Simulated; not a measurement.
# Lu2N6C3, PBE with spin-orbit coupling: a self-consistent calculation at fixed positions

Program: an electronic-structure code (development build), plane waves with its own PAW datasets. The cell matches entry 4332821 of the Crystallography Open Database, at 0.987 times its volume per atom. It carries a charge of -2 e.

## Input

Lengths are in Å, energies in eV and positions fractional. Keys for the starting density, mixing and convergence are left out.

```yaml
crystal:
  lattice:
    - [3.122517, 1.802789, 4.871698]
    - [-3.122517, 1.802789, 4.871698]
    - [0.0, -3.605568, 4.871698]
  atoms:
    - { symbol: Lu, position: [0.1716, 0.1716, 0.1716] }
    - { symbol: Lu, position: [0.8284, 0.8284, 0.8284] }
    - { symbol: "N", position: [0.8193, 0.4075, 0.0093] }
    - { symbol: "N", position: [0.0093, 0.8193, 0.4075] }
    - { symbol: "N", position: [0.4075, 0.0093, 0.8193] }
    - { symbol: "N", position: [0.9907, 0.5925, 0.1807] }
    - { symbol: "N", position: [0.5925, 0.1807, 0.9907] }
    - { symbol: "N", position: [0.1807, 0.9907, 0.5925] }
    - { symbol: C, position: [0.2975, 0.0, 0.7025] }
    - { symbol: C, position: [0.7025, 0.2975, 0.0] }
    - { symbol: C, position: [0.0, 0.7025, 0.2975] }
kpoints:
  mp_grid: { grid: [4, 4, 4], shift: [0.5, 0.5, 0.5] }
magnetization:
  noncollinear: true
  spin_orbit: true
scf:
  occupations: { method: fermi_dirac }
hamiltonian:
  pseudopotentials: { kind: paw_fr }
  xc: pbe
total_charge: -2
basis:
  ecutwfc: 420
```

## Result

- Free energy: -32544.7426 eV per cell, -2958.6130 eV per atom (its zero depends on the PAW datasets)
- Energy extrapolated to zero smearing: -32544.6598 eV per cell
- Valence electrons: 94
- k-points at the start of the run: 10
- Spin: spinor wavefunctions, with every site's spin moment under 0.01 μB

Electrons near each atom are the smooth valence density's integral over a sphere (radii in Å: Lu 1.40, N 1.02, C 1.06). The spheres may overlap, only waves up to 11 Å⁻¹ are summed, and the values aren't ionic charges.

| Atom | Electrons |
|---|---|
| Lu 1 | 23.25 |
| Lu 2 | 23.25 |
| N 3 | 5.48 |
| N 4 | 5.48 |
| N 5 | 5.48 |
| N 6 | 5.48 |
| N 7 | 5.48 |
| N 8 | 5.48 |
| C 9 | 5.46 |
| C 10 | 5.46 |
| C 11 | 5.46 |

Long-wave Fourier components of the smooth valence density, as the integral over the cell of the density times exp(-iG·r), in electrons:

| h k l | d, Å | Re | Im |
|---|---|---|---|
| 0 0 1 | 5.072 | 26.7 | 0.00 |
| 0 1 0 | 5.072 | 26.7 | 0.00 |
| 1 0 0 | 5.072 | 26.7 | 0.00 |
| 1 1 1 | 4.872 | -30.7 | 0.00 |
| 0 1 1 | 4.347 | -23.4 | 0.00 |
| 1 0 1 | 4.347 | -23.4 | 0.00 |
| 1 1 0 | 4.347 | -23.4 | 0.00 |
| 0 1 -1 | 3.123 | 22.7 | -20.3 |
| 1 0 -1 | 3.123 | 22.7 | 20.3 |
| 1 -1 0 | 3.123 | 22.7 | -20.3 |
| 1 1 2 | 3.028 | -10.1 | 0.00 |
| 1 2 1 | 3.028 | -10.1 | 0.00 |
| 2 1 1 | 3.028 | -10.1 | 0.00 |
| 1 1 -1 | 2.659 | 4.48 | 0.00 |

This state isn't known to be the ground state.
